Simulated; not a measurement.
# Mn2Cr4S8, PBE: a self-consistent calculation at fixed positions

Program: an electronic-structure code (development build), plane waves with its own PAW datasets. The cell matches entry 9012044 of the Crystallography Open Database, at 0.982 times its volume per atom.

## Input

Lengths are in Å, energies in eV and positions fractional. Keys for the starting density, mixing and convergence are left out.

```yaml
crystal:
  lattice:
    - [0.0, 5.025227, 5.025227]
    - [5.025227, 0.0, 5.025227]
    - [5.025227, 5.025227, 0.0]
  atoms:
    - { symbol: Mn, position: [0.0, 0.0, 0.0] }
    - { symbol: Mn, position: [0.25, 0.25, 0.25] }
    - { symbol: Cr, position: [0.625, 0.625, 0.625] }
    - { symbol: Cr, position: [0.125, 0.625, 0.625] }
    - { symbol: Cr, position: [0.625, 0.625, 0.125] }
    - { symbol: Cr, position: [0.625, 0.125, 0.625] }
    - { symbol: S, position: [0.3863, 0.3863, 0.3863] }
    - { symbol: S, position: [0.4089, 0.8637, 0.8637] }
    - { symbol: S, position: [0.3863, 0.3863, 0.8411] }
    - { symbol: S, position: [0.8637, 0.4089, 0.8637] }
    - { symbol: S, position: [0.8411, 0.3863, 0.3863] }
    - { symbol: S, position: [0.8637, 0.8637, 0.8637] }
    - { symbol: S, position: [0.3863, 0.8411, 0.3863] }
    - { symbol: S, position: [0.8637, 0.8637, 0.4089] }
kpoints:
  mp_grid: { grid: [3, 3, 3], shift: [0.0, 0.0, 0.0] }
magnetization:
  spin_polarized: false
scf:
  occupations: { method: fermi_dirac }
  lower_state_search: "off"
hamiltonian:
  pseudopotentials: { kind: paw }
  xc: pbe
basis:
  ecutwfc: 420
```

## Result

- Free energy: -28527.6280 eV per cell, -2037.6877 eV per atom (its zero depends on the PAW datasets)
- Energy extrapolated to zero smearing: -28527.1179 eV per cell
- Valence electrons: 134
- k-points at the start of the run: 4
- Spin: not polarised

Electrons near each atom are the smooth valence density's integral over a sphere (radii in Å: Mn 1.40, Cr 1.40, S 1.32). The spheres may overlap, only waves up to 11 Å⁻¹ are summed, and the values aren't ionic charges.

| Atom | Electrons |
|---|---|
| Mn 1 | 14.35 |
| Mn 2 | 14.35 |
| Cr 3 | 13.46 |
| Cr 4 | 13.46 |
| Cr 5 | 13.46 |
| Cr 6 | 13.46 |
| S 7 | 5.42 |
| S 8 | 5.42 |
| S 9 | 5.42 |
| S 10 | 5.42 |
| S 11 | 5.42 |
| S 12 | 5.42 |
| S 13 | 5.42 |
| S 14 | 5.42 |

Long-wave Fourier components of the smooth valence density, as its integral over the cell times exp(-iG·r), in electrons:

| h k l | d, Å | Re | Im |
|---|---|---|---|
| 0 0 1 | 5.803 | -6.96 | 6.96 |
| 0 1 0 | 5.803 | -6.96 | 6.96 |
| 1 0 0 | 5.803 | -6.96 | 6.96 |
| 1 1 1 | 5.803 | -6.96 | -6.96 |
| 0 1 -1 | 3.553 | 23.1 | 0.00 |
| 1 0 -1 | 3.553 | 23.1 | 0.00 |
| 1 1 2 | 3.553 | 23.1 | 0.00 |
| 1 -1 0 | 3.553 | 23.1 | 0.00 |
| 1 2 1 | 3.553 | 23.1 | 0.00 |
| 2 1 1 | 3.553 | 23.1 | 0.00 |
| 0 1 2 | 3.030 | 23.2 | 23.2 |
| 0 2 1 | 3.030 | 23.2 | 23.2 |
| 1 0 2 | 3.030 | 23.2 | 23.2 |
| 1 1 -1 | 3.030 | 23.2 | -23.2 |

This state isn't known to be the ground state.
